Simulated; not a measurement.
# N3Ge2NiBi3, a composed functional: a self-consistent calculation at fixed positions

Program: an electronic-structure code (development build), plane waves with its own PAW datasets. The cell is a known structure type with other elements put in, at an estimated volume. It was generated, and needn't be a real material.

## Input

Lengths are in Å, energies in eV and positions fractional. Keys for the starting density, mixing and convergence are left out.

```yaml
crystal:
  lattice:
    - [6.861956, 0.0, 0.0]
    - [-3.430978, 5.942628, 0.0]
    - [0.0, 0.0, 4.16375]
  atoms:
    - { symbol: "N", position: [0.0, 0.40859, 0.5] }
    - { symbol: "N", position: [0.40859, 0.0, 0.5] }
    - { symbol: "N", position: [0.59141, 0.59141, 0.5] }
    - { symbol: Ge, position: [0.6667, 0.3333, 0.0] }
    - { symbol: Ge, position: [0.3333, 0.6667, 0.0] }
    - { symbol: Ni, position: [0.0, 0.0, 0.5] }
    - { symbol: Bi, position: [0.7666, 0.0, 0.0] }
    - { symbol: Bi, position: [0.2334, 0.2334, 0.0] }
    - { symbol: Bi, position: [0.0, 0.7666, 0.0] }
kpoints:
  mp_grid: { grid: [3, 3, 4], shift: [0.0, 0.0, 0.5] }
magnetization:
  spin_polarized: false
scf:
  occupations: { method: fermi_dirac }
  lower_state_search: "off"
hamiltonian:
  pseudopotentials: { kind: paw }
  xc: { exchange: rpw86, correlation: pbe }
basis:
  ecutwfc: 420
```

## Result

- Free energy: -53115.4661 eV per cell, -5901.7185 eV per atom (its zero depends on the PAW datasets)
- Energy extrapolated to zero smearing: -53115.3396 eV per cell
- Valence electrons: 106
- k-points at the start of the run: 8
- Spin: not polarised

Electrons near each atom are the smooth valence density's integral over a sphere (radii in Å: N 1.02, Ge 1.40, Ni 1.38, Bi 1.40). The spheres may overlap, only waves up to 11 Å⁻¹ are summed, and the values aren't ionic charges.

| Atom | Electrons |
|---|---|
| N 1 | 4.29 |
| N 2 | 4.29 |
| N 3 | 4.29 |
| Ge 4 | 12.64 |
| Ge 5 | 12.64 |
| Ni 6 | 17.77 |
| Bi 7 | 13.05 |
| Bi 8 | 13.05 |
| Bi 9 | 13.05 |

Long-wave Fourier components of the smooth valence density, as its integral over the cell times exp(-iG·r), in electrons:

| h k l | d, Å | Re | Im |
|---|---|---|---|
| 1 -1 0 | 5.943 | 16.0 | 0.00 |
| 0 1 0 | 5.943 | 16.0 | 0.00 |
| 1 0 0 | 5.943 | 16.0 | 0.00 |
| 0 0 1 | 4.164 | 25.5 | 0.00 |
| 1 -2 0 | 3.431 | 23.5 | 8.50 |
| 2 -1 0 | 3.431 | 23.5 | -8.50 |
| 1 1 0 | 3.431 | 23.5 | 8.50 |
| 1 -1 1 | 3.410 | -11.4 | 0.00 |
| 1 -1 -1 | 3.410 | -11.4 | 0.00 |
| 0 1 1 | 3.410 | -11.4 | 0.00 |
| 0 1 -1 | 3.410 | -11.4 | 0.00 |
| 1 0 1 | 3.410 | -11.4 | 0.00 |
| 1 0 -1 | 3.410 | -11.4 | 0.00 |
| 2 -2 0 | 2.971 | 2.67 | 0.00 |

This state isn't known to be the ground state.
